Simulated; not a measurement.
# PtF6Ni, r2SCAN +U: a self-consistent calculation at fixed positions

Program: an electronic-structure code (development build), plane waves with its own PAW datasets. The cell is a known structure type with other elements put in, at an estimated volume. It was generated, and needn't be a real material.

## Input

Lengths are in Å, energies in eV and positions fractional. Keys for the starting density, mixing and convergence are left out.

```yaml
crystal:
  lattice:
    - [2.457638, 4.256748, 0.0]
    - [-2.457638, 4.256748, 0.0]
    - [0.0, -2.837832, 4.546799]
  atoms:
    - { symbol: Pt, position: [0.0, 0.0, 0.0] }
    - { symbol: F, position: [0.234, 0.644, 0.745] }
    - { symbol: F, position: [0.867, 0.234, 0.745] }
    - { symbol: F, position: [0.644, 0.867, 0.745] }
    - { symbol: F, position: [0.766, 0.356, 0.255] }
    - { symbol: F, position: [0.133, 0.766, 0.255] }
    - { symbol: F, position: [0.356, 0.133, 0.255] }
    - { symbol: Ni, position: [0.5, 0.5, 0.5] }
kpoints:
  mp_grid: { grid: [5, 5, 4], shift: [0.0, 0.0, 0.0] }
magnetization:
  spin_polarized: false
scf:
  occupations: { method: fermi_dirac }
  lower_state_search: "off"
hamiltonian:
  pseudopotentials: { kind: paw }
  xc: r2scan
  hubbard:
    projectors: all-electron-ortho-atomic
    sites: [{ species: Ni, l: d, u_eff: 3.33 }]
basis:
  ecutwfc: 500
```

## Result

- Free energy: -23233.7720 eV per cell, -2904.2215 eV per atom (its zero depends on the PAW datasets)
- Energy extrapolated to zero smearing: -23233.7451 eV per cell
- Valence electrons: 78
- k-points at the start of the run: 51
- Spin: not polarised

Electrons near each atom are the smooth valence density's integral over a sphere (radii in Å: Pt 1.40, F 0.96, Ni 1.38). The spheres may overlap, only waves up to 11 Å⁻¹ are summed, and the values aren't ionic charges.

| Atom | Electrons |
|---|---|
| Pt 1 | 18.27 |
| F 2 | 6.83 |
| F 3 | 6.83 |
| F 4 | 6.81 |
| F 5 | 6.83 |
| F 6 | 6.83 |
| F 7 | 6.81 |
| Ni 8 | 18.06 |

Eigenvalues of the Hubbard occupation matrices (for one spin):

- Ni 8 3d: 0.21 0.93 1.00 1.00 1.00

Long-wave Fourier components of the smooth valence density, as its integral over the cell times exp(-iG·r), in electrons:

| h k l | d, Å | Re | Im |
|---|---|---|---|
| 0 0 1 | 4.547 | -2.82 | 0.00 |
| 0 1 0 | 4.064 | -0.09 | 0.00 |
| 1 1 -1 | 4.064 | -0.05 | 0.00 |
| 0 1 -1 | 3.611 | 32.7 | 0.00 |
| 1 0 -1 | 3.611 | 32.7 | 0.00 |
| 1 1 0 | 3.611 | 32.9 | 0.00 |
| 0 1 1 | 2.661 | 16.7 | 0.00 |
| 1 0 1 | 2.661 | 16.6 | 0.00 |
| 1 1 -2 | 2.661 | 16.5 | 0.00 |
| 1 2 -1 | 2.458 | 7.89 | 0.00 |
| 1 -1 0 | 2.458 | 7.71 | 0.00 |
| 2 1 -1 | 2.458 | 7.84 | 0.00 |
| 0 1 -2 | 2.297 | -5.26 | 0.00 |
| 1 0 -2 | 2.297 | -5.31 | 0.00 |

This state isn't known to be the ground state.
